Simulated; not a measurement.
# ErSi2Al2, PBE: a self-consistent calculation at fixed positions

Program: an electronic-structure code (development build), plane waves with its own PAW datasets. The cell is a known structure type with other elements put in, at an estimated volume. It was generated, and needn't be a real material.

## Input

Lengths are in Å, energies in eV and positions fractional. Keys for the starting density, mixing and convergence are left out.

```yaml
crystal:
  lattice:
    - [2.053326, 3.556463, 0.0]
    - [-2.053326, 3.556463, 0.0]
    - [0.0, 0.0, 7.129919]
  atoms:
    - { symbol: Er, position: [0.0, 0.0, 0.0] }
    - { symbol: Si, position: [0.33333, 0.33334, 0.2617] }
    - { symbol: Si, position: [0.66667, 0.66666, 0.7383] }
    - { symbol: Al, position: [0.33333, 0.33334, 0.6298] }
    - { symbol: Al, position: [0.66667, 0.66666, 0.3702] }
kpoints:
  mp_grid: { grid: [5, 5, 3], shift: [0.0, 0.0, 0.0] }
magnetization:
  spin_polarized: false
scf:
  occupations: { method: fermi_dirac }
  lower_state_search: "off"
hamiltonian:
  pseudopotentials: { kind: paw }
  xc: pbe
basis:
  ecutwfc: 420
```

## Result

- Free energy: -14434.5030 eV per cell, -2886.9006 eV per atom (its zero depends on the PAW datasets)
- Energy extrapolated to zero smearing: -14434.2055 eV per cell
- Valence electrons: 36
- k-points at the start of the run: 12
- Spin: not polarised

Electrons near each atom are the smooth valence density's integral over a sphere (radii in Å: Er 1.40, Si 1.40, Al 1.40). The spheres may overlap, only waves up to 11 Å⁻¹ are summed, and the values aren't ionic charges.

| Atom | Electrons |
|---|---|
| Er 1 | 19.97 |
| Si 2 | 3.49 |
| Si 3 | 3.49 |
| Al 4 | 2.16 |
| Al 5 | 2.16 |

Long-wave Fourier components of the smooth valence density, as its integral over the cell times exp(-iG·r), in electrons:

| h k l | d, Å | Re | Im |
|---|---|---|---|
| 0 0 1 | 7.130 | 16.5 | 0.00 |
| 0 0 2 | 3.565 | 12.6 | 0.00 |
| 0 1 0 | 3.557 | 13.5 | 0.00 |
| 1 0 0 | 3.557 | 13.5 | 0.00 |
| 1 1 0 | 3.557 | 13.5 | 0.00 |
| 0 1 1 | 3.183 | 14.1 | 0.00 |
| 0 1 -1 | 3.183 | 17.1 | 0.00 |
| 1 0 1 | 3.183 | 14.1 | 0.00 |
| 1 0 -1 | 3.183 | 17.1 | 0.00 |
| 1 1 1 | 3.183 | 17.1 | 0.00 |
| 1 1 -1 | 3.183 | 14.1 | 0.00 |
| 0 1 2 | 2.518 | 13.3 | 0.00 |
| 0 1 -2 | 2.518 | 13.5 | 0.00 |
| 1 0 2 | 2.518 | 13.3 | 0.00 |

This state isn't known to be the ground state.
